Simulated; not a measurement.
# O12Pt2Na4H12, r2SCAN: a self-consistent calculation at fixed positions

Program: an electronic-structure code (development build), plane waves with its own PAW datasets. The cell is a slab in vacuum. It was generated, and needn't be a real material.

## Input

Lengths are in Å, energies in eV and positions fractional. Keys for the starting density, mixing and convergence are left out.

```yaml
crystal:
  lattice:
    - [5.416105, 0.0, 0.0]
    - [2.737655, 6.717034, 0.0]
    - [0.0, 0.0, 23.21787476]
  atoms:
    - { symbol: O, position: [0.151866, 0.069747, 0.45340603] }
    - { symbol: O, position: [0.929835, 0.574167, 0.60157587] }
    - { symbol: O, position: [0.970089, 0.349682, 0.37011045] }
    - { symbol: O, position: [0.726834, 0.849646, 0.52122432] }
    - { symbol: O, position: [0.618797, 0.187885, 0.41640531] }
    - { symbol: O, position: [0.42376, 0.694877, 0.56757107] }
    - { symbol: O, position: [0.567632, 0.594106, 0.45063951] }
    - { symbol: O, position: [0.370743, 0.086187, 0.5955508] }
    - { symbol: O, position: [0.998118, 0.80432, 0.38262424] }
    - { symbol: O, position: [0.746086, 0.302081, 0.53415881] }
    - { symbol: O, position: [0.095826, 0.466983, 0.48378508] }
    - { symbol: O, position: [0.867092, 0.958432, 0.63390276] }
    - { symbol: Pt, position: [0.975363, 0.082045, 0.3780185] }
    - { symbol: Pt, position: [0.762796, 0.571374, 0.52501948] }
    - { symbol: Na, position: [0.158538, 0.735399, 0.47437583] }
    - { symbol: Na, position: [0.940415, 0.233952, 0.6236586] }
    - { symbol: Na, position: [0.540795, 0.930581, 0.42317045] }
    - { symbol: Na, position: [0.329197, 0.406086, 0.5712649] }
    - { symbol: H, position: [0.179579, 0.180104, 0.46230381] }
    - { symbol: H, position: [0.956296, 0.671182, 0.61884616] }
    - { symbol: H, position: [0.790275, 0.466641, 0.38512975] }
    - { symbol: H, position: [0.580221, 0.946273, 0.5326803] }
    - { symbol: H, position: [0.645439, 0.202907, 0.45814146] }
    - { symbol: H, position: [0.427213, 0.711926, 0.60297331] }
    - { symbol: H, position: [0.537941, 0.466987, 0.43280585] }
    - { symbol: H, position: [0.317925, 0.980157, 0.58301836] }
    - { symbol: H, position: [0.114817, 0.706179, 0.36609725] }
    - { symbol: H, position: [0.895402, 0.199689, 0.51223333] }
    - { symbol: H, position: [0.061145, 0.46008, 0.43966258] }
    - { symbol: H, position: [0.849292, 0.950805, 0.5864601] }
kpoints:
  mp_grid: { grid: [4, 3, 1], shift: [0.5, 0.5, 0.0] }
magnetization:
  spin_polarized: false
scf:
  occupations: { method: fermi_dirac }
  lower_state_search: "off"
hamiltonian:
  pseudopotentials: { kind: paw }
  xc: r2scan
efield:
  axis: 3
  dipole_correction: true
basis:
  ecutwfc: 500
```

## Result

- Free energy: -38034.5641 eV per cell, -1267.8188 eV per atom (its zero depends on the PAW datasets)
- Energy extrapolated to zero smearing: -38034.4188 eV per cell
- Valence electrons: 156
- k-points at the start of the run: 6
- Spin: not polarised

Electrons near each atom are the smooth valence density's integral over a sphere (radii in Å: O 0.95, Pt 1.40, Na 1.40, H 0.66). The spheres may overlap, only waves up to 11 Å⁻¹ are summed, and the values aren't ionic charges.

| Atom | Electrons |
|---|---|
| O 1 | 5.95 |
| O 2 | 5.99 |
| O 3 | 5.76 |
| O 4 | 6.00 |
| O 5 | 5.84 |
| O 6 | 6.04 |
| O 7 | 5.81 |
| O 8 | 5.75 |
| O 9 | 6.02 |
| O 10 | 5.86 |
| O 11 | 5.88 |
| O 12 | 5.55 |
| Pt 13 | 17.30 |
| Pt 14 | 17.71 |
| Na 15 | 8.65 |
| Na 16 | 8.44 |
| Na 17 | 8.65 |
| Na 18 | 8.54 |
| H 19 | 1.28 |
| H 20 | 1.35 |
| H 21 | 0.82 |
| H 22 | 1.32 |
| H 23 | 1.00 |
| H 24 | 1.49 |
| H 25 | 0.82 |
| H 26 | 1.09 |
| H 27 | 1.44 |
| H 28 | 0.97 |
| H 29 | 0.88 |
| H 30 | 0.77 |

Long-wave Fourier components of the smooth valence density, as its integral over the cell times exp(-iG·r), in electrons:

| h k l | d, Å | Re | Im |
|---|---|---|---|
| 0 0 1 | 23.218 | -134 | -4.65 |
| 0 0 2 | 11.609 | 78.9 | 5.63 |
| 0 0 3 | 7.739 | -18.0 | -2.00 |
| 0 1 0 | 6.717 | 0.82 | -1.11 |
| 0 1 1 | 6.452 | 2.14 | -14.2 |
| 0 1 -1 | 6.452 | 6.28 | 9.12 |
| 0 1 2 | 5.814 | -13.4 | 31.3 |
| 0 1 -2 | 5.814 | -18.5 | -9.08 |
| 0 0 4 | 5.804 | -22.3 | -3.84 |
| 0 1 3 | 5.073 | 25.5 | -42.6 |
| 0 1 -3 | 5.073 | 27.9 | 4.33 |
| 1 1 0 | 5.031 | 3.69 | -15.4 |
| 1 0 0 | 5.016 | 25.3 | 19.2 |
| 1 1 1 | 4.917 | -2.13 | 4.00 |

This state isn't known to be the ground state.
